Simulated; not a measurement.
# Pb, r2SCAN: a self-consistent calculation at fixed positions

Program: an electronic-structure code (development build), plane waves with its own PAW datasets. The cell is a known structure type with other elements put in, then strained and with its atoms displaced. It was generated, and needn't be a real material.

## Input

Lengths are in Å, energies in eV and positions fractional. Keys for the starting density, mixing and convergence are left out.

```yaml
crystal:
  lattice:
    - [-0.00293, 2.545574, 2.519577]
    - [2.353327, -0.004467, 2.521115]
    - [2.345881, 2.539665, 0.002979]
  atoms:
    - { symbol: Pb, position: [0.942118, 0.975882, 0.042319] }
kpoints:
  mp_grid: { grid: [6, 6, 6], shift: [0.0, 0.5, 0.0] }
magnetization:
  spin_polarized: false
scf:
  occupations: { method: fermi_dirac }
  lower_state_search: "off"
hamiltonian:
  pseudopotentials: { kind: paw }
  xc: r2scan
basis:
  ecutwfc: 500
```

## Result

- Free energy: -11920.8661 eV per cell, -11920.8661 eV per atom (its zero depends on the PAW datasets)
- Energy extrapolated to zero smearing: -11920.8590 eV per cell
- Valence electrons: 14
- k-points at the start of the run: 108
- Spin: not polarised

Electrons near each atom are the smooth valence density's integral over a sphere (radii in Å: Pb 1.40). The spheres may overlap, only waves up to 11 Å⁻¹ are summed, and the values aren't ionic charges.

| Atom | Electrons |
|---|---|
| Pb 1 | 11.98 |

Long-wave Fourier components of the smooth valence density, as its integral over the cell times exp(-iG·r), in electrons:

| h k l | d, Å | Re | Im |
|---|---|---|---|
| 0 1 0 | 2.854 | 6.98 | 1.07 |
| 1 0 0 | 2.851 | 6.61 | 2.51 |
| 1 1 1 | 2.847 | 6.83 | 1.74 |
| 0 0 1 | 2.842 | 6.81 | -1.85 |
| 1 0 1 | 2.545 | 6.12 | 0.60 |
| 1 1 0 | 2.519 | 5.28 | 2.99 |
| 0 1 1 | 2.351 | 5.47 | -0.63 |
| 2 1 1 | 1.791 | 2.83 | 1.99 |
| 0 1 -1 | 1.790 | 3.16 | 1.40 |
| 1 -1 0 | 1.731 | 3.15 | 0.68 |
| 1 1 2 | 1.723 | 3.20 | -0.05 |
| 1 2 1 | 1.720 | 2.93 | 1.24 |
| 1 0 -1 | 1.717 | 2.57 | 1.87 |
| 1 -1 1 | 1.523 | 2.36 | -0.13 |

This state isn't known to be the ground state.
